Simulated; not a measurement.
# Ca2Cd4Ce2, PBE: a self-consistent calculation at fixed positions

Program: an electronic-structure code (development build), plane waves with its own PAW datasets. The cell is disordered. It was generated, and needn't be a real material.

## Input

Lengths are in Å, energies in eV and positions fractional. Keys for the starting density, mixing and convergence are left out.

```yaml
crystal:
  lattice:
    - [5.027757, 0.224866, 0.513458]
    - [-0.005179, 6.004556, -0.368062]
    - [-0.911936, -0.757253, 5.702143]
  atoms:
    - { symbol: Ca, position: [0.706032, 0.415821, 0.183292] }
    - { symbol: Ca, position: [0.931451, 0.522727, 0.660274] }
    - { symbol: Cd, position: [0.15412, 0.634421, 0.104389] }
    - { symbol: Cd, position: [0.362219, 0.816039, 0.658716] }
    - { symbol: Cd, position: [0.763841, 0.87293, 0.286333] }
    - { symbol: Cd, position: [0.35197, 0.261679, 0.770196] }
    - { symbol: Ce, position: [0.861851, 0.037184, 0.781584] }
    - { symbol: Ce, position: [0.259745, 0.109331, 0.255418] }
kpoints:
  mp_grid: { grid: [4, 3, 3], shift: [0.5, 0.0, 0.5] }
magnetization:
  spin_polarized: false
scf:
  occupations: { method: gaussian, width: 0.2915 }
  lower_state_search: "off"
hamiltonian:
  pseudopotentials: { kind: paw }
  xc: pbe
basis:
  ecutwfc: 420
```

## Result

- Free energy: -49798.3682 eV per cell, -6224.7960 eV per atom (its zero depends on the PAW datasets)
- Energy extrapolated to zero smearing: -49798.0826 eV per cell
- Valence electrons: 124
- k-points at the start of the run: 18
- Spin: not polarised

Electrons near each atom are the smooth valence density's integral over a sphere (radii in Å: Ca 1.40, Cd 1.40, Ce 1.40). The spheres may overlap, only waves up to 11 Å⁻¹ are summed, and the values aren't ionic charges.

| Atom | Electrons |
|---|---|
| Ca 1 | 8.80 |
| Ca 2 | 8.78 |
| Cd 3 | 19.06 |
| Cd 4 | 18.99 |
| Cd 5 | 19.11 |
| Cd 6 | 19.17 |
| Ce 7 | 9.66 |
| Ce 8 | 9.55 |

Long-wave Fourier components of the smooth valence density, as its integral over the cell times exp(-iG·r), in electrons:

| h k l | d, Å | Re | Im |
|---|---|---|---|
| 0 1 0 | 5.905 | 7.12 | 13.7 |
| 0 0 1 | 5.710 | 3.10 | 3.71 |
| 1 0 0 | 5.048 | -0.29 | -15.0 |
| 0 1 -1 | 4.554 | -28.0 | -6.33 |
| 1 0 -1 | 3.891 | -14.0 | 6.48 |
| 1 1 0 | 3.887 | -12.2 | 15.6 |
| 1 -1 0 | 3.788 | -5.79 | -1.76 |
| 0 1 1 | 3.766 | 2.87 | -4.32 |
| 1 0 1 | 3.681 | 29.2 | -19.2 |
| 1 1 -1 | 3.496 | -4.95 | 16.5 |
| 1 -1 1 | 3.277 | 0.28 | -8.72 |
| 1 -1 -1 | 3.048 | -5.48 | 1.62 |
| 1 1 1 | 2.990 | 16.5 | 15.5 |
| 0 2 0 | 2.952 | -11.3 | 8.74 |

This state isn't known to be the ground state.
